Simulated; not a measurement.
# HgSnCu2S4, r2SCAN: a self-consistent calculation at fixed positions

Program: an electronic-structure code (development build), plane waves with its own PAW datasets. The cell matches entry 2312276 of the Crystallography Open Database, at 0.996 times its volume per atom.

## Input

Lengths are in Å, energies in eV and positions fractional. Keys for the starting density, mixing and convergence are left out.

```yaml
crystal:
  lattice:
    - [0.0, 5.571832, 0.0]
    - [5.571832, 0.0, 0.0]
    - [2.785916, 2.785916, -5.422246]
  atoms:
    - { symbol: Hg, position: [0.0, 0.0, 0.0] }
    - { symbol: Sn, position: [0.5, 0.5, 0.0] }
    - { symbol: Cu, position: [0.25, 0.75, 0.5] }
    - { symbol: Cu, position: [0.75, 0.25, 0.5] }
    - { symbol: S, position: [0.60342, 0.60342, 0.27356] }
    - { symbol: S, position: [0.39658, 0.87698, 0.72644] }
    - { symbol: S, position: [0.12302, 0.12302, 0.27356] }
    - { symbol: S, position: [0.87698, 0.39658, 0.72644] }
kpoints:
  mp_grid: { grid: [4, 4, 4], shift: [0.0, 0.0, 0.5] }
magnetization:
  spin_polarized: false
scf:
  occupations: { method: fermi_dirac, width: 0.0717 }
  lower_state_search: "off"
hamiltonian:
  pseudopotentials: { kind: paw }
  xc: r2scan
basis:
  ecutwfc: 500
```

## Result

- Free energy: -36755.2278 eV per cell, -4594.4035 eV per atom (its zero depends on the PAW datasets)
- Energy extrapolated to zero smearing: -36755.2275 eV per cell
- Valence electrons: 96
- k-points at the start of the run: 11
- Spin: not polarised

Electrons near each atom are the smooth valence density's integral over a sphere (radii in Å: Hg 1.40, Sn 1.40, Cu 1.40, S 1.32). The spheres may overlap, only waves up to 11 Å⁻¹ are summed, and the values aren't ionic charges.

| Atom | Electrons |
|---|---|
| Hg 1 | 18.61 |
| Sn 2 | 12.35 |
| Cu 3 | 18.70 |
| Cu 4 | 18.70 |
| S 5 | 5.45 |
| S 6 | 5.45 |
| S 7 | 5.45 |
| S 8 | 5.45 |

Long-wave Fourier components of the smooth valence density, as its integral over the cell times exp(-iG·r), in electrons:

| h k l | d, Å | Re | Im |
|---|---|---|---|
| 0 0 1 | 5.422 | -9.03 | 0.00 |
| 0 1 0 | 4.956 | 4.84 | 0.00 |
| 0 1 1 | 4.956 | 4.84 | 0.00 |
| 1 0 0 | 4.956 | 4.84 | 0.00 |
| 1 0 1 | 4.956 | 4.84 | 0.00 |
| 1 1 1 | 3.940 | -7.54 | 0.00 |
| 1 -1 0 | 3.940 | -7.54 | 0.00 |
| 1 1 0 | 3.187 | 51.5 | -11.4 |
| 1 1 2 | 3.187 | 51.5 | 11.4 |
| 1 -1 1 | 3.187 | 51.5 | -11.4 |
| 1 -1 -1 | 3.187 | 51.5 | 11.4 |
| 0 1 2 | 3.033 | 5.07 | 0.00 |
| 0 1 -1 | 3.033 | 5.07 | 0.00 |
| 1 0 2 | 3.033 | 5.07 | 0.00 |

This state isn't known to be the ground state.
